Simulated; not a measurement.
# YNaS2, revPBE0: a self-consistent calculation at fixed positions

Program: an electronic-structure code (development build), plane waves with its own PAW datasets. The cell is strained, with displaced atoms. It was generated, and needn't be a real material.

## Input

Lengths are in Å, energies in eV and positions fractional. Keys for the starting density, mixing and convergence are left out.

```yaml
crystal:
  lattice:
    - [4.010786, -0.019644, -0.013508]
    - [-2.022405, 3.505985, 0.151807]
    - [-2.033651, 1.45528, 7.018539]
  atoms:
    - { symbol: "Y", position: [0.474266, 0.51847, 0.492957] }
    - { symbol: Na, position: [0.04199, 0.017193, 0.010948] }
    - { symbol: S, position: [0.23573, 0.757265, 0.721707] }
    - { symbol: S, position: [0.754728, 0.256665, 0.258588] }
kpoints:
  mp_grid: { grid: [3, 3, 2], shift: [0, 0, 0] }
magnetization:
  spin_polarized: false
scf:
  occupations: { method: fermi_dirac }
hamiltonian:
  pseudopotentials: { kind: paw }
  xc: revpbe0
basis:
  ecutwfc: 420
```

## Result

The hybrid ran on the mesh above. Its free energy and density were then corrected to a 5×5×3 mesh, by adding the change that a revPBE run showed between the two meshes.

- Free energy: -7159.8530 eV per cell, -1789.9633 eV per atom (its zero depends on the PAW datasets)
- Valence electrons: 32
- k-points at the start of the run: 10
- Spin: not polarised

Electrons near each atom are the smooth valence density's integral over a sphere (radii in Å: Y 1.40, Na 1.40, S 1.32). The spheres may overlap, only waves up to 11 Å⁻¹ are summed, and the values aren't ionic charges.

| Atom | Electrons |
|---|---|
| Y 1 | 8.69 |
| Na 2 | 8.22 |
| S 3 | 5.38 |
| S 4 | 5.40 |

Long-wave Fourier components of the smooth valence density, as its integral over the cell times exp(-iG·r), in electrons:

| h k l | d, Å | Re | Im |
|---|---|---|---|
| 0 0 1 | 6.946 | -2.10 | -1.04 |
| 0 0 2 | 3.473 | 6.43 | -1.26 |
| 1 -1 -1 | 3.469 | 1.54 | -2.01 |
| 1 0 0 | 3.436 | 1.30 | -2.77 |
| 0 1 0 | 3.395 | 1.14 | -0.08 |
| 0 1 1 | 3.391 | 6.18 | -1.79 |
| 1 -1 0 | 3.265 | 6.08 | 0.04 |
| 1 0 -1 | 3.252 | 6.21 | -0.46 |
| 1 -1 -2 | 2.964 | 16.9 | 0.57 |
| 1 0 1 | 2.932 | 16.3 | -0.65 |
| 0 1 -1 | 2.795 | 15.7 | -1.50 |
| 0 1 2 | 2.789 | 2.61 | -1.34 |
| 1 0 -2 | 2.618 | 2.58 | -1.21 |
| 1 -1 1 | 2.617 | 2.71 | -2.71 |

This state isn't known to be the ground state.
